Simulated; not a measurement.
# NiTiF6, PBE +U: a self-consistent calculation at fixed positions

Program: an electronic-structure code (development build), plane waves with its own PAW datasets. The cell is a known structure type with other elements put in, at an estimated volume. It was generated, and needn't be a real material.

## Input

Lengths are in Å, energies in eV and positions fractional. Keys for the starting density, mixing and convergence are left out.

```yaml
crystal:
  lattice:
    - [0.0, 3.991349, 3.991349]
    - [3.991349, 0.0, 3.991349]
    - [3.991349, 3.991349, 0.0]
  atoms:
    - { symbol: Ni, position: [0.0, 0.0, 0.0], spin: 2, spin_axis: [-0.99491, -0.09925, -0.01742] }
    - { symbol: Ti, position: [0.5, 0.5, 0.5], spin: 1, spin_axis: [0.51452, 0.58986, 0.62236] }
    - { symbol: F, position: [0.748, 0.252, 0.252] }
    - { symbol: F, position: [0.252, 0.748, 0.252] }
    - { symbol: F, position: [0.252, 0.748, 0.748] }
    - { symbol: F, position: [0.748, 0.252, 0.748] }
    - { symbol: F, position: [0.252, 0.252, 0.748] }
    - { symbol: F, position: [0.748, 0.748, 0.252] }
kpoints:
  mp_grid: { grid: [4, 4, 4], shift: [0.0, 0.0, 0.0] }
magnetization:
  noncollinear: true
  spin_orbit: false
scf:
  occupations: { method: methfessel_paxton, width: 0.0325 }
hamiltonian:
  pseudopotentials: { kind: paw }
  xc: pbe
  hubbard:
    sites:
      - { species: Ni, l: d, u_eff: 6.56 }
      - { species: Ti, l: d, u_eff: 4.41 }
    projectors: all-electron-ortho-atomic
basis:
  ecutwfc: 420
```

## Result

- Free energy: -13190.5343 eV per cell, -1648.8168 eV per atom (its zero depends on the PAW datasets)
- Energy extrapolated to zero smearing: -13190.5343 eV per cell
- Valence electrons: 72
- k-points at the start of the run: 36
- Spin: spinor wavefunctions
- Total spin moment of the cell: about (-2.0, -0.2, 0.0) μB

Electrons near each atom are the smooth valence density's integral over a sphere (radii in Å: Ni 1.38, Ti 1.40, F 0.96). The spheres may overlap, only waves up to 11 Å⁻¹ are summed, and the values aren't ionic charges. The spin moments are the program's own, under a smooth weight round each atom that overlaps its neighbours', so an atom can show some of a neighbour's spin and they needn't add up to the total.

| Atom | Electrons | Spin moment (x, y, z), μB |
|---|---|---|
| Ni 1 | 17.41 | -1.78, -0.16, -0.01 |
| Ti 2 | 11.12 | -0.05, -0.01, 0.00 |
| F 3 | 6.71 | -0.07, -0.01, 0.00 |
| F 4 | 6.71 | -0.07, -0.01, 0.00 |
| F 5 | 6.71 | -0.07, -0.01, 0.00 |
| F 6 | 6.71 | -0.07, -0.01, 0.00 |
| F 7 | 6.71 | -0.07, -0.01, 0.00 |
| F 8 | 6.71 | -0.07, -0.01, 0.00 |

Eigenvalues of the Hubbard occupation matrices (spin and orbital together):

- Ni 1 3d: 0.08 0.08 0.99 0.99 1.00 1.00 1.00 1.00 1.00 1.00
- Ti 2 3d: 0.14 0.14 0.14 0.14 0.14 0.14 0.23 0.23 0.25 0.25

Long-wave Fourier components of the smooth valence density, as the integral over the cell of the density times exp(-iG·r), in electrons:

| h k l | d, Å | Re | Im |
|---|---|---|---|
| 0 0 1 | 4.609 | 6.00 | 0.00 |
| 0 1 0 | 4.609 | 6.00 | 0.00 |
| 1 0 0 | 4.609 | 6.00 | 0.00 |
| 1 1 1 | 4.609 | 6.00 | 0.00 |
| 0 1 1 | 3.991 | 35.3 | 0.00 |
| 1 0 1 | 3.991 | 35.3 | 0.00 |
| 1 1 0 | 3.991 | 35.3 | 0.00 |
| 0 1 -1 | 2.822 | 8.97 | 0.00 |
| 1 0 -1 | 2.822 | 8.97 | 0.00 |
| 1 1 2 | 2.822 | 8.97 | 0.00 |
| 1 2 1 | 2.822 | 8.97 | 0.00 |
| 1 -1 0 | 2.822 | 8.97 | 0.00 |
| 2 1 1 | 2.822 | 8.97 | 0.00 |
| 0 1 2 | 2.407 | 6.25 | 0.00 |

This state isn't known to be the ground state.
